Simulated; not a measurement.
# K2Se, PBEsol: a self-consistent calculation at fixed positions

Program: an electronic-structure code (development build), plane waves with its own PAW datasets. The cell is strained, with displaced atoms. It was generated, and needn't be a real material.

## Input

Lengths are in Å, energies in eV and positions fractional. Keys for the starting density, mixing and convergence are left out.

```yaml
crystal:
  lattice:
    - [0.00829, 3.875253, 3.859568]
    - [3.890589, -0.024231, 3.892089]
    - [3.857431, 3.874616, 0.008927]
  atoms:
    - { symbol: K, position: [0.268193, 0.271551, 0.231032] }
    - { symbol: K, position: [0.742685, 0.753942, 0.75007] }
    - { symbol: Se, position: [0.999891, 0.986356, 0.01609] }
kpoints:
  mp_grid: { grid: [4, 4, 4], shift: [0.0, 0.0, 0.0] }
magnetization:
  spin_polarized: false
scf:
  occupations: { method: fermi_dirac }
  lower_state_search: "off"
hamiltonian:
  pseudopotentials: { kind: paw }
  xc: pbesol
basis:
  ecutwfc: 420
```

## Result

- Free energy: -8459.4828 eV per cell, -2819.8276 eV per atom (its zero depends on the PAW datasets)
- Energy extrapolated to zero smearing: -8459.4828 eV per cell
- Valence electrons: 34
- k-points at the start of the run: 36
- Spin: not polarised

Electrons near each atom are the smooth valence density's integral over a sphere (radii in Å: K 1.40, Se 1.40). The spheres may overlap, only waves up to 11 Å⁻¹ are summed, and the values aren't ionic charges.

| Atom | Electrons |
|---|---|
| K 1 | 7.83 |
| K 2 | 7.82 |
| Se 3 | 14.99 |

Long-wave Fourier components of the smooth valence density, as its integral over the cell times exp(-iG·r), in electrons:

| h k l | d, Å | Re | Im |
|---|---|---|---|
| 0 1 0 | 4.510 | 12.8 | 1.23 |
| 1 1 1 | 4.473 | 14.5 | -0.25 |
| 1 0 0 | 4.460 | 12.5 | 0.05 |
| 0 0 1 | 4.459 | 14.3 | -1.33 |
| 1 0 1 | 3.887 | 0.40 | -1.58 |
| 1 1 0 | 3.871 | 0.60 | 2.46 |
| 0 1 1 | 3.870 | 0.46 | 0.06 |
| 1 2 1 | 2.752 | 19.3 | -0.51 |
| 0 1 -1 | 2.751 | 19.1 | 0.62 |
| 1 -1 0 | 2.751 | 19.4 | -0.44 |
| 2 1 1 | 2.735 | 19.2 | -0.95 |
| 1 1 2 | 2.734 | 19.3 | -1.13 |
| 1 0 -1 | 2.722 | 19.1 | 0.18 |
| 1 -1 1 | 2.352 | 9.04 | -1.63 |

This state isn't known to be the ground state.
